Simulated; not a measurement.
# Rb3Cl6Sc, PBE: a self-consistent calculation at fixed positions

Program: an electronic-structure code (development build), plane waves with its own PAW datasets. The cell is disordered. It was generated, and needn't be a real material.

## Input

Lengths are in Å, energies in eV and positions fractional. Keys for the starting density, mixing and convergence are left out.

```yaml
crystal:
  lattice:
    - [5.939933, 0.282903, 0.297371]
    - [-0.028087, 6.712768, 0.249428]
    - [-0.271079, -0.243825, 7.634791]
  atoms:
    - { symbol: Rb, position: [0.339563, 0.083397, 0.259073] }
    - { symbol: Rb, position: [0.966198, 0.374323, 0.90568] }
    - { symbol: Rb, position: [0.487915, 0.022791, 0.757933] }
    - { symbol: Cl, position: [0.626018, 0.668952, 0.157843] }
    - { symbol: Cl, position: [0.267567, 0.618601, 0.630314] }
    - { symbol: Cl, position: [0.642612, 0.455626, 0.574261] }
    - { symbol: Cl, position: [0.843605, 0.968397, 0.100752] }
    - { symbol: Cl, position: [0.99632, 0.846133, 0.81521] }
    - { symbol: Cl, position: [0.45803, 0.523743, 0.901963] }
    - { symbol: Sc, position: [0.888791, 0.794813, 0.447651] }
kpoints:
  mp_grid: { grid: [3, 3, 3], shift: [0.0, 0.0, 0.5] }
magnetization:
  spin_polarized: false
scf:
  occupations: { method: fermi_dirac }
  lower_state_search: "off"
hamiltonian:
  pseudopotentials: { kind: paw }
  xc: pbe
basis:
  ecutwfc: 420
```

## Result

- Free energy: -18422.1067 eV per cell, -1842.2107 eV per atom (its zero depends on the PAW datasets)
- Energy extrapolated to zero smearing: -18422.0200 eV per cell
- Valence electrons: 80
- k-points at the start of the run: 14
- Spin: not polarised

Electrons near each atom are the smooth valence density's integral over a sphere (radii in Å: Rb 1.40, Cl 1.28, Sc 1.40). The spheres may overlap, only waves up to 11 Å⁻¹ are summed, and the values aren't ionic charges.

| Atom | Electrons |
|---|---|
| Rb 1 | 7.45 |
| Rb 2 | 7.48 |
| Rb 3 | 7.46 |
| Cl 4 | 6.25 |
| Cl 5 | 6.25 |
| Cl 6 | 6.21 |
| Cl 7 | 6.27 |
| Cl 8 | 6.25 |
| Cl 9 | 6.27 |
| Sc 10 | 9.21 |

Long-wave Fourier components of the smooth valence density, as its integral over the cell times exp(-iG·r), in electrons:

| h k l | d, Å | Re | Im |
|---|---|---|---|
| 0 0 1 | 7.643 | 3.52 | 9.11 |
| 0 1 0 | 6.710 | 0.75 | 14.2 |
| 1 0 0 | 5.947 | -1.99 | 7.59 |
| 0 1 1 | 5.055 | 2.25 | -15.8 |
| 0 1 -1 | 5.031 | 0.44 | 2.48 |
| 1 0 1 | 4.723 | 5.47 | 0.85 |
| 1 0 -1 | 4.665 | -4.21 | 0.75 |
| 1 1 0 | 4.554 | -0.84 | 5.05 |
| 1 -1 0 | 4.354 | 10.7 | -6.03 |
| 1 1 1 | 3.935 | -4.19 | 1.32 |
| 1 1 -1 | 3.890 | 4.50 | -14.8 |
| 0 0 2 | 3.821 | -2.56 | 1.43 |
| 1 -1 1 | 3.794 | -2.12 | -0.25 |
| 1 -1 -1 | 3.773 | 2.63 | 22.6 |

This state isn't known to be the ground state.
